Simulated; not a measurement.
# TeRb2Cl6, HSE06: a self-consistent calculation at fixed positions

Program: an electronic-structure code (development build), plane waves with its own PAW datasets. The cell matches entry 1010190 of the Crystallography Open Database, at 1.023 times its volume per atom.

## Input

Lengths are in Å, energies in eV and positions fractional. Keys for the starting density, mixing and convergence are left out.

```yaml
crystal:
  lattice:
    - [0.0, 5.15607, 5.15607]
    - [5.15607, 0.0, 5.15607]
    - [5.15607, 5.15607, 0.0]
  atoms:
    - { symbol: Te, position: [0.0, 0.0, 0.0] }
    - { symbol: Rb, position: [0.25, 0.25, 0.25] }
    - { symbol: Rb, position: [0.75, 0.75, 0.75] }
    - { symbol: Cl, position: [0.755, 0.245, 0.245] }
    - { symbol: Cl, position: [0.245, 0.755, 0.245] }
    - { symbol: Cl, position: [0.245, 0.755, 0.755] }
    - { symbol: Cl, position: [0.755, 0.245, 0.755] }
    - { symbol: Cl, position: [0.245, 0.245, 0.755] }
    - { symbol: Cl, position: [0.755, 0.755, 0.245] }
kpoints:
  mp_grid: { grid: [2, 2, 2], shift: [0, 0, 0] }
magnetization:
  spin_polarized: false
scf:
  occupations: { method: fermi_dirac, width: 0.0813 }
hamiltonian:
  pseudopotentials: { kind: paw }
  xc: hse06
basis:
  ecutwfc: 420
```

## Result

The hybrid ran on the mesh above. Its free energy and density were then corrected to a 3×3×3 mesh, by adding the change that a PBE run showed between the two meshes.

- Free energy: -20016.2958 eV per cell, -2224.0329 eV per atom (its zero depends on the PAW datasets)
- Valence electrons: 76
- k-points at the start of the run: 3
- Spin: not polarised

Electrons near each atom are the smooth valence density's integral over a sphere (radii in Å: Te 1.40, Rb 1.40, Cl 1.28). The spheres may overlap, only waves up to 11 Å⁻¹ are summed, and the values aren't ionic charges.

| Atom | Electrons |
|---|---|
| Te 1 | 13.83 |
| Rb 2 | 7.43 |
| Rb 3 | 7.43 |
| Cl 4 | 6.22 |
| Cl 5 | 6.22 |
| Cl 6 | 6.22 |
| Cl 7 | 6.22 |
| Cl 8 | 6.22 |
| Cl 9 | 6.22 |

Long-wave Fourier components of the smooth valence density, as its integral over the cell times exp(-iG·r), in electrons:

| h k l | d, Å | Re | Im |
|---|---|---|---|
| 0 0 1 | 5.954 | 14.4 | 0.00 |
| 0 1 0 | 5.954 | 14.4 | 0.00 |
| 1 0 0 | 5.954 | 14.4 | 0.00 |
| 1 1 1 | 5.954 | 14.4 | 0.00 |
| 0 1 1 | 5.156 | 10.8 | 0.00 |
| 1 0 1 | 5.156 | 10.8 | 0.00 |
| 1 1 0 | 5.156 | 10.8 | 0.00 |
| 0 1 -1 | 3.646 | 12.0 | 0.00 |
| 1 0 -1 | 3.646 | 12.0 | 0.00 |
| 1 1 2 | 3.646 | 12.0 | 0.00 |
| 1 -1 0 | 3.646 | 12.0 | 0.00 |
| 1 2 1 | 3.646 | 12.0 | 0.00 |
| 2 1 1 | 3.646 | 12.0 | 0.00 |
| 0 1 2 | 3.109 | 9.20 | 0.00 |

This state isn't known to be the ground state.
